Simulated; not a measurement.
# Ni4H4, a composed functional: a self-consistent calculation at fixed positions

Program: an electronic-structure code (development build), plane waves with its own PAW datasets. The cell is a slab in vacuum. It was generated, and needn't be a real material.

## Input

Lengths are in Å, energies in eV and positions fractional. Keys for the starting density, mixing and convergence are left out.

```yaml
crystal:
  lattice:
    - [4.878558, 0.0, 0.0]
    - [-0.094365, -4.4263, 0.0]
    - [0.0, 0.0, 18.45227189]
  atoms:
    - { symbol: Ni, position: [0.587701, 0.985436, 0.46084555] }
    - { symbol: Ni, position: [0.088043, 0.99342, 0.53935212] }
    - { symbol: Ni, position: [0.929144, 0.502293, 0.46175251] }
    - { symbol: Ni, position: [0.451639, 0.495562, 0.53521851] }
    - { symbol: H, position: [0.593114, 0.361478, 0.46064788] }
    - { symbol: H, position: [0.101654, 0.371929, 0.53691904] }
    - { symbol: H, position: [0.923537, 0.892664, 0.46394721] }
    - { symbol: H, position: [0.43479, 0.859362, 0.53569427] }
kpoints:
  mp_grid: { grid: [4, 4, 1], shift: [0.0, 0.0, 0.0] }
magnetization:
  spin_polarized: false
scf:
  occupations: { method: fermi_dirac, width: 0.0912 }
  lower_state_search: "off"
hamiltonian:
  pseudopotentials: { kind: paw }
  xc:
    exchange: { pbe: { weight: 1.0, kappa: 0.591, mu: 0.2099 } }
    correlation: pbesol
efield:
  axis: 3
  dipole_correction: true
basis:
  ecutwfc: 420
```

## Result

- Free energy: -23410.4526 eV per cell, -2926.3066 eV per atom (its zero depends on the PAW datasets)
- Energy extrapolated to zero smearing: -23410.3484 eV per cell
- Valence electrons: 76
- k-points at the start of the run: 10
- Spin: not polarised

Electrons near each atom are the smooth valence density's integral over a sphere (radii in Å: Ni 1.38, H 0.66). The spheres may overlap, only waves up to 11 Å⁻¹ are summed, and the values aren't ionic charges.

| Atom | Electrons |
|---|---|
| Ni 1 | 17.51 |
| Ni 2 | 17.42 |
| Ni 3 | 17.42 |
| Ni 4 | 17.52 |
| H 5 | 0.70 |
| H 6 | 0.68 |
| H 7 | 0.69 |
| H 8 | 0.70 |

Long-wave Fourier components of the smooth valence density, as its integral over the cell times exp(-iG·r), in electrons:

| h k l | d, Å | Re | Im |
|---|---|---|---|
| 0 0 1 | 18.452 | -73.2 | -0.33 |
| 0 0 2 | 9.226 | 65.2 | 0.58 |
| 0 0 3 | 6.151 | -53.2 | -0.72 |
| 1 0 0 | 4.877 | -0.91 | 2.10 |
| 1 0 1 | 4.715 | 8.08 | -2.16 |
| 1 0 -1 | 4.715 | -6.19 | -1.86 |
| 0 0 4 | 4.613 | 38.7 | 0.72 |
| 0 1 0 | 4.426 | -0.02 | 1.79 |
| 1 0 2 | 4.312 | -14.6 | 2.07 |
| 1 0 -2 | 4.312 | 12.5 | 1.40 |
| 0 1 1 | 4.304 | 0.41 | -1.44 |
| 0 1 -1 | 4.304 | -0.17 | -2.01 |
| 0 1 2 | 3.991 | -0.98 | 1.03 |
| 0 1 -2 | 3.991 | 0.13 | 2.05 |

This state isn't known to be the ground state.
